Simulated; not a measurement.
# TaO8P2Cs, PBE +U: a self-consistent calculation at fixed positions

Program: an electronic-structure code (development build), plane waves with its own PAW datasets. The cell is a known structure type with other elements put in, at an estimated volume. It was generated, and needn't be a real material.

## Input

Lengths are in Å, energies in eV and positions fractional. Keys for the starting density, mixing and convergence are left out.

```yaml
crystal:
  lattice:
    - [4.411118, 2.656627, 0.0]
    - [4.411118, -2.656627, 0.0]
    - [0.50288, 0.0, -8.966629]
  atoms:
    - { symbol: Ta, position: [0.0, 0.0, 0.5] }
    - { symbol: O, position: [0.7888, 0.7888, 0.5811] }
    - { symbol: O, position: [0.2112, 0.2112, 0.4189] }
    - { symbol: O, position: [0.6787, 0.6787, 0.851] }
    - { symbol: O, position: [0.3213, 0.3213, 0.149] }
    - { symbol: O, position: [0.3119, 0.7859, 0.6478] }
    - { symbol: O, position: [0.2141, 0.6881, 0.3522] }
    - { symbol: O, position: [0.6881, 0.2141, 0.3522] }
    - { symbol: O, position: [0.7859, 0.3119, 0.6478] }
    - { symbol: P, position: [0.6436, 0.6436, 0.6925] }
    - { symbol: P, position: [0.3564, 0.3564, 0.3075] }
    - { symbol: Cs, position: [0.0, 0.0, 0.0] }
kpoints:
  mp_grid: { grid: [4, 4, 2], shift: [0.0, 0.0, 0.5] }
magnetization:
  spin_polarized: false
scf:
  occupations: { method: fermi_dirac }
  lower_state_search: "off"
hamiltonian:
  pseudopotentials: { kind: paw }
  xc: pbe
  hubbard:
    projectors: all-electron-ortho-atomic
    sites: [{ species: Ta, l: d, u_eff: 7.52 }]
basis:
  ecutwfc: 420
```

## Result

- Free energy: -21656.6008 eV per cell, -1804.7167 eV per atom (its zero depends on the PAW datasets)
- Energy extrapolated to zero smearing: -21656.6008 eV per cell
- Valence electrons: 80
- k-points at the start of the run: 10
- Spin: not polarised

Electrons near each atom are the smooth valence density's integral over a sphere (radii in Å: Ta 1.40, O 0.95, P 1.39, Cs 1.40). The spheres may overlap, only waves up to 11 Å⁻¹ are summed, and the values aren't ionic charges.

| Atom | Electrons |
|---|---|
| Ta 1 | 11.55 |
| O 2 | 5.95 |
| O 3 | 5.95 |
| O 4 | 5.89 |
| O 5 | 5.89 |
| O 6 | 5.95 |
| O 7 | 5.95 |
| O 8 | 5.95 |
| O 9 | 5.95 |
| P 10 | 9.49 |
| P 11 | 9.49 |
| Cs 12 | 6.68 |

Eigenvalues of the Hubbard occupation matrices (for one spin):

- Ta 1 5d: 0.19 0.20 0.21 0.32 0.33

Long-wave Fourier components of the smooth valence density, as its integral over the cell times exp(-iG·r), in electrons:

| h k l | d, Å | Re | Im |
|---|---|---|---|
| 0 0 1 | 8.967 | -24.1 | 0.00 |
| 0 1 0 | 4.550 | 6.92 | 0.00 |
| 1 0 0 | 4.550 | 6.92 | 0.00 |
| 0 0 2 | 4.483 | 6.25 | 0.00 |
| 1 1 0 | 4.404 | 13.8 | 0.00 |
| 0 1 1 | 4.105 | -23.0 | 0.00 |
| 1 0 1 | 4.105 | -23.0 | 0.00 |
| 1 1 1 | 4.044 | 9.24 | 0.00 |
| 0 1 -1 | 4.011 | 10.2 | 0.00 |
| 1 0 -1 | 4.011 | 10.2 | 0.00 |
| 1 1 -1 | 3.868 | -26.8 | 0.00 |
| 0 1 2 | 3.241 | 16.4 | 0.00 |
| 1 0 2 | 3.241 | 16.4 | 0.00 |
| 1 1 2 | 3.234 | 2.12 | 0.00 |

This state isn't known to be the ground state.
